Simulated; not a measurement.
# Si4Nb4Re4, r2SCAN: a self-consistent calculation at fixed positions

Program: an electronic-structure code (development build), plane waves with its own PAW datasets. The cell is a known structure type with other elements put in, then strained and with its atoms displaced. It was generated, and needn't be a real material.

## Input

Lengths are in Å, energies in eV and positions fractional. Keys for the starting density, mixing and convergence are left out.

```yaml
crystal:
  lattice:
    - [6.313192, -0.058436, -0.118456]
    - [-0.034679, 3.641907, -0.024026]
    - [-0.134916, -0.04611, 7.245821]
  atoms:
    - { symbol: Si, position: [0.73143, 0.2393, 0.368754] }
    - { symbol: Si, position: [0.763034, 0.772002, 0.879273] }
    - { symbol: Si, position: [0.240709, 0.251562, 0.125432] }
    - { symbol: Si, position: [0.268688, 0.737965, 0.616924] }
    - { symbol: Nb, position: [0.982104, 0.275432, 0.675502] }
    - { symbol: Nb, position: [0.525172, 0.74726, 0.170046] }
    - { symbol: Nb, position: [0.484924, 0.247698, 0.826485] }
    - { symbol: Nb, position: [0.024402, 0.757002, 0.323566] }
    - { symbol: Re, position: [0.360375, 0.2431, 0.424276] }
    - { symbol: Re, position: [0.14771, 0.747014, 0.929416] }
    - { symbol: Re, position: [0.860531, 0.232733, 0.060006] }
    - { symbol: Re, position: [0.646764, 0.747109, 0.56173] }
kpoints:
  mp_grid: { grid: [3, 5, 3], shift: [0.0, 0.5, 0.5] }
magnetization:
  spin_polarized: false
scf:
  occupations: { method: fermi_dirac }
  lower_state_search: "off"
hamiltonian:
  pseudopotentials: { kind: paw }
  xc: r2scan
basis:
  ecutwfc: 500
```

## Result

- Free energy: -64337.3419 eV per cell, -5361.4452 eV per atom (its zero depends on the PAW datasets)
- Energy extrapolated to zero smearing: -64337.1988 eV per cell
- Valence electrons: 128
- k-points at the start of the run: 23
- Spin: not polarised

Electrons near each atom are the smooth valence density's integral over a sphere (radii in Å: Si 1.40, Nb 1.40, Re 1.40). The spheres may overlap, only waves up to 11 Å⁻¹ are summed, and the values aren't ionic charges.

| Atom | Electrons |
|---|---|
| Si 1 | 4.58 |
| Si 2 | 4.75 |
| Si 3 | 4.68 |
| Si 4 | 4.52 |
| Nb 5 | 11.56 |
| Nb 6 | 11.64 |
| Nb 7 | 11.58 |
| Nb 8 | 11.56 |
| Re 9 | 14.35 |
| Re 10 | 14.26 |
| Re 11 | 14.36 |
| Re 12 | 14.25 |

Long-wave Fourier components of the smooth valence density, as its integral over the cell times exp(-iG·r), in electrons:

| h k l | d, Å | Re | Im |
|---|---|---|---|
| 0 0 1 | 7.242 | 0.83 | -0.45 |
| 1 0 0 | 6.309 | -0.35 | 0.19 |
| 1 0 -1 | 4.848 | 9.76 | -0.95 |
| 1 0 1 | 4.671 | 8.67 | 0.89 |
| 0 1 0 | 3.641 | 0.40 | 0.14 |
| 0 0 2 | 3.621 | 7.54 | 1.79 |
| 0 1 -1 | 3.271 | -6.50 | 1.38 |
| 0 1 1 | 3.236 | 8.70 | -2.29 |
| 1 0 -2 | 3.192 | -18.6 | 1.96 |
| 1 -1 0 | 3.180 | -0.50 | 0.55 |
| 2 0 0 | 3.155 | 14.5 | -1.00 |
| 1 1 0 | 3.128 | -0.36 | 0.77 |
| 1 0 2 | 3.091 | 17.8 | 0.81 |
| 2 0 -1 | 2.933 | -6.15 | 0.50 |

This state isn't known to be the ground state.
